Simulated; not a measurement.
# O2Si4F4, r2SCAN: a self-consistent calculation at fixed positions

Program: an electronic-structure code (development build), plane waves with its own PAW datasets. The cell is a known structure type with other elements put in, then strained and with its atoms displaced. It was generated, and needn't be a real material.

## Input

Lengths are in Å, energies in eV and positions fractional. Keys for the starting density, mixing and convergence are left out.

```yaml
crystal:
  lattice:
    - [4.553175, 2.818088, 0.00018]
    - [4.554386, -2.820045, -0.000242]
    - [3.4e-05, -0.000372, -4.977445]
  atoms:
    - { symbol: O, position: [0.220802, 0.764519, 0.740784] }
    - { symbol: O, position: [0.806159, 0.217809, 0.286391] }
    - { symbol: Si, position: [0.296678, 0.022305, 0.689862] }
    - { symbol: Si, position: [0.631071, 0.968055, 0.246238] }
    - { symbol: Si, position: [0.945475, 0.667492, 0.708636] }
    - { symbol: Si, position: [0.993438, 0.348645, 0.249781] }
    - { symbol: F, position: [0.317975, 0.118512, 0.395157] }
    - { symbol: F, position: [0.660458, 0.891296, 0.863382] }
    - { symbol: F, position: [0.894025, 0.67636, 0.324495] }
    - { symbol: F, position: [0.065523, 0.368241, 0.904839] }
kpoints:
  mp_grid: { grid: [4, 4, 4], shift: [0.0, 0.0, 0.5] }
magnetization:
  spin_polarized: false
scf:
  occupations: { method: fermi_dirac }
  lower_state_search: "off"
hamiltonian:
  pseudopotentials: { kind: paw }
  xc: r2scan
basis:
  ecutwfc: 500
```

## Result

- Free energy: -6913.7024 eV per cell, -691.3702 eV per atom (its zero depends on the PAW datasets)
- Energy extrapolated to zero smearing: -6913.6569 eV per cell
- Valence electrons: 56
- k-points at the start of the run: 32
- Spin: not polarised

Electrons near each atom are the smooth valence density's integral over a sphere (radii in Å: O 0.95, Si 1.40, F 0.96). The spheres may overlap, only waves up to 11 Å⁻¹ are summed, and the values aren't ionic charges.

| Atom | Electrons |
|---|---|
| O 1 | 5.87 |
| O 2 | 5.95 |
| Si 3 | 5.85 |
| Si 4 | 5.57 |
| Si 5 | 5.48 |
| Si 6 | 7.04 |
| F 7 | 7.09 |
| F 8 | 6.92 |
| F 9 | 7.06 |
| F 10 | 6.91 |

Long-wave Fourier components of the smooth valence density, as its integral over the cell times exp(-iG·r), in electrons:

| h k l | d, Å | Re | Im |
|---|---|---|---|
| 0 0 1 | 4.977 | -1.57 | -1.06 |
| 0 1 0 | 4.795 | 6.07 | 0.96 |
| 1 0 0 | 4.793 | 9.53 | 1.12 |
| 1 1 0 | 4.554 | -17.7 | -1.78 |
| 0 1 1 | 3.453 | -12.0 | 0.50 |
| 0 1 -1 | 3.453 | 6.59 | -0.27 |
| 1 0 -1 | 3.453 | -7.40 | 5.21 |
| 1 0 1 | 3.452 | 9.92 | 1.04 |
| 1 1 1 | 3.360 | -2.53 | 1.42 |
| 1 1 -1 | 3.360 | -1.73 | -0.74 |
| 1 -1 0 | 2.819 | -7.60 | 1.17 |
| 1 2 0 | 2.674 | -8.97 | -0.63 |
| 2 1 0 | 2.672 | -6.73 | -2.04 |
| 0 0 2 | 2.489 | -9.50 | 18.1 |

This state isn't known to be the ground state.
